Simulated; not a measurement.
# Sr4H4I4, PBE: a self-consistent calculation at fixed positions

Program: an electronic-structure code (development build), plane waves with its own PAW datasets. The cell is disordered. It was generated, and needn't be a real material.

## Input

Lengths are in Å, energies in eV and positions fractional. Keys for the starting density, mixing and convergence are left out.

```yaml
crystal:
  lattice:
    - [6.368992, -1.359996, 0.17958]
    - [0.040006, 7.491463, -0.493019]
    - [1.141324, 0.046519, 6.858773]
  atoms:
    - { symbol: Sr, position: [0.078099, 0.990423, 0.231218] }
    - { symbol: Sr, position: [0.422707, 0.179356, 0.756765] }
    - { symbol: Sr, position: [0.849066, 0.538321, 0.481744] }
    - { symbol: Sr, position: [0.342094, 0.671678, 0.6734] }
    - { symbol: H, position: [0.460002, 0.870296, 0.172897] }
    - { symbol: H, position: [0.966237, 0.972768, 0.616247] }
    - { symbol: H, position: [0.383271, 0.887989, 0.974636] }
    - { symbol: H, position: [0.277663, 0.69082, 0.191247] }
    - { symbol: I, position: [0.623845, 0.152726, 0.268867] }
    - { symbol: I, position: [0.006366, 0.404692, 0.020133] }
    - { symbol: I, position: [0.741521, 0.899057, 0.906293] }
    - { symbol: I, position: [0.533112, 0.493112, 0.11556] }
kpoints:
  mp_grid: { grid: [3, 3, 3], shift: [0.0, 0.5, 0.5] }
magnetization:
  spin_polarized: false
scf:
  occupations: { method: fermi_dirac }
  lower_state_search: "off"
hamiltonian:
  pseudopotentials: { kind: paw }
  xc: pbe
basis:
  ecutwfc: 420
```

## Result

- Free energy: -44292.0095 eV per cell, -3691.0008 eV per atom (its zero depends on the PAW datasets)
- Energy extrapolated to zero smearing: -44291.9676 eV per cell
- Valence electrons: 112
- k-points at the start of the run: 14
- Spin: not polarised

Electrons near each atom are the smooth valence density's integral over a sphere (radii in Å: Sr 1.40, H 0.66, I 1.40). The spheres may overlap, only waves up to 11 Å⁻¹ are summed, and the values aren't ionic charges.

| Atom | Electrons |
|---|---|
| Sr 1 | 7.99 |
| Sr 2 | 7.99 |
| Sr 3 | 8.01 |
| Sr 4 | 8.00 |
| H 5 | 0.51 |
| H 6 | 0.56 |
| H 7 | 0.60 |
| H 8 | 0.52 |
| I 9 | 15.18 |
| I 10 | 15.16 |
| I 11 | 15.13 |
| I 12 | 15.17 |

Long-wave Fourier components of the smooth valence density, as its integral over the cell times exp(-iG·r), in electrons:

| h k l | d, Å | Re | Im |
|---|---|---|---|
| 0 1 0 | 7.347 | -5.03 | -8.10 |
| 0 0 1 | 6.830 | 27.7 | -13.2 |
| 1 0 0 | 6.274 | -11.7 | 18.5 |
| 1 -1 0 | 5.320 | -4.90 | 3.57 |
| 1 0 1 | 5.096 | 9.20 | 8.86 |
| 0 1 -1 | 5.053 | 10.7 | -7.03 |
| 0 1 1 | 4.954 | -18.4 | -0.33 |
| 1 -1 1 | 4.581 | -2.63 | 21.8 |
| 1 1 0 | 4.364 | -0.57 | 9.16 |
| 1 0 -1 | 4.257 | -7.23 | 4.65 |
| 1 -1 -1 | 3.896 | 18.7 | 12.7 |
| 1 1 1 | 3.881 | -8.33 | -16.3 |
| 0 2 0 | 3.674 | 20.0 | 2.69 |
| 1 1 -1 | 3.503 | -4.57 | 16.8 |

This state isn't known to be the ground state.
